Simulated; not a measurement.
# Al3N3Ti, RPBE: a self-consistent calculation at fixed positions

Program: an electronic-structure code (development build), plane waves with its own PAW datasets. The system is an isolated atom, molecule or cluster in a periodic box.

## Input

Lengths are in Å, energies in eV and positions fractional. Keys for the starting density, mixing and convergence are left out.

```yaml
crystal:
  lattice:
    - [15.0245, 0.0, 0.0]
    - [0.0, 14.518526, 0.0]
    - [0.0, 0.0, 14.692468]
  atoms:
    - { symbol: Al, position: [0.427416934, 0.357238874, 0.516438285] }
    - { symbol: Al, position: [0.454043998, 0.466644797, 0.353009577] }
    - { symbol: "N", position: [0.654791734, 0.455099508, 0.49467012] }
    - { symbol: Al, position: [0.345208266, 0.535331439, 0.503686146] }
    - { symbol: "N", position: [0.559216213, 0.537614091, 0.646990423] }
    - { symbol: Ti, position: [0.532497866, 0.514405371, 0.515150856], spin: 1 }
    - { symbol: "N", position: [0.577070052, 0.642761126, 0.474645822] }
kpoints:
  mp_grid: { grid: [1, 1, 1], shift: [0.0, 0.0, 0.0] }
magnetization:
  spin_polarized: true
scf:
  occupations: { method: fermi_dirac }
hamiltonian:
  pseudopotentials: { kind: paw }
  xc: rpbe
basis:
  ecutwfc: 420
```

## Result

- Free energy: -5267.0032 eV per cell, -752.4290 eV per atom (its zero depends on the PAW datasets)
- Energy extrapolated to zero smearing: -5266.9503 eV per cell
- Valence electrons: 36
- k-points at the start of the run: 1
- Spin: collinear
- Total spin moment of the cell: about -3.9 μB

Electrons near each atom are the smooth valence density's integral over a sphere (radii in Å: Al 1.40, N 1.02, Ti 1.40). The spheres may overlap, only waves up to 11 Å⁻¹ are summed, and the values aren't ionic charges. The spin moments are the program's own, from other spheres that don't overlap.

| Atom | Electrons | Spin moment, μB |
|---|---|---|
| Al 1 | 1.67 | 0.08 |
| Al 2 | 1.66 | 0.07 |
| N 3 | 4.30 | -1.30 |
| Al 4 | 1.66 | 0.08 |
| N 5 | 4.32 | -1.25 |
| Ti 6 | 11.27 | 0.40 |
| N 7 | 4.29 | -1.34 |

Long-wave Fourier components of the smooth valence density, as its integral over the cell times exp(-iG·r), in electrons:

| h k l | d, Å | Re | Im |
|---|---|---|---|
| 1 0 0 | 15.024 | -29.8 | 6.70 |
| 0 0 1 | 14.693 | -31.6 | 2.40 |
| 0 1 0 | 14.518 | -31.3 | 2.76 |
| 1 0 1 | 10.505 | 24.4 | -8.62 |
| 1 0 -1 | 10.505 | 27.6 | -3.90 |
| 1 1 0 | 10.440 | 24.1 | -8.97 |
| 1 -1 0 | 10.440 | 27.9 | -3.23 |
| 0 1 1 | 10.327 | 26.6 | -5.07 |
| 0 1 -1 | 10.327 | 28.0 | 0.12 |
| 1 1 1 | 8.511 | -18.6 | 10.7 |
| 1 1 -1 | 8.511 | -23.2 | 5.79 |
| 1 -1 1 | 8.511 | -23.0 | 5.62 |
| 1 -1 -1 | 8.511 | -25.0 | 0.48 |
| 2 0 0 | 7.512 | 16.7 | -11.1 |

This state isn't known to be the ground state.
